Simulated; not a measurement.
# F2, a composed functional: a self-consistent calculation at fixed positions

Program: an electronic-structure code (development build), plane waves with its own PAW datasets. The system is an isolated atom, molecule or cluster in a periodic box.

## Input

Lengths are in Å, energies in eV and positions fractional. Keys for the starting density, mixing and convergence are left out.

```yaml
crystal:
  lattice:
    - [8.469983, 0.0, 0.0]
    - [0.0, 8.469983, 0.0]
    - [0.0, 0.0, 8.469983]
  atoms:
    - { symbol: F, position: [0.5, 0.5, 0.434885808], spin: 0.5 }
    - { symbol: F, position: [0.5, 0.5, 0.565114192], spin: 0.5 }
kpoints:
  mp_grid: { grid: [1, 1, 1], shift: [0.0, 0.0, 0.0] }
magnetization:
  spin_polarized: true
scf:
  occupations: { method: fermi_dirac, width: 0.0389 }
hamiltonian:
  pseudopotentials: { kind: paw }
  xc: { exchange: r2scan, correlation: pbe }
basis:
  ecutwfc: 500
total_charge: 1
```

## Result

- Free energy: -1599.4615 eV per cell, -799.7308 eV per atom (its zero depends on the PAW datasets)
- Energy extrapolated to zero smearing: -1599.4615 eV per cell
- Valence electrons: 13
- k-points at the start of the run: 1 (the crystal's symmetry wasn't imposed)
- Spin: collinear
- Total spin moment of the cell: about 1.0 μB

Electrons near each atom are the smooth valence density's integral over a sphere (radii in Å: F 0.96). The spheres may overlap, only waves up to 11 Å⁻¹ are summed, and the values aren't ionic charges. The spin moments are the program's own, from other spheres that don't overlap.

| Atom | Electrons | Spin moment, μB |
|---|---|---|
| F 1 | 7.34 | 0.32 |
| F 2 | 7.34 | 0.32 |

Long-wave Fourier components of the smooth valence density, as its integral over the cell times exp(-iG·r), in electrons:

| h k l | d, Å | Re | Im |
|---|---|---|---|
| 0 0 1 | 8.470 | -11.5 | 0.00 |
| 0 1 0 | 8.470 | -12.6 | 0.00 |
| 1 0 0 | 8.470 | -12.6 | 0.00 |
| 0 1 1 | 5.989 | 11.2 | 0.00 |
| 0 1 -1 | 5.989 | 11.2 | 0.00 |
| 1 0 1 | 5.989 | 11.2 | 0.00 |
| 1 0 -1 | 5.989 | 11.2 | 0.00 |
| 1 1 0 | 5.989 | 12.2 | 0.00 |
| 1 -1 0 | 5.989 | 12.2 | 0.00 |
| 1 1 1 | 4.890 | -10.8 | 0.00 |
| 1 1 -1 | 4.890 | -10.8 | 0.00 |
| 1 -1 1 | 4.890 | -10.8 | 0.00 |
| 1 -1 -1 | 4.890 | -10.8 | 0.00 |
| 0 0 2 | 4.235 | 7.81 | 0.00 |

This state isn't known to be the ground state.
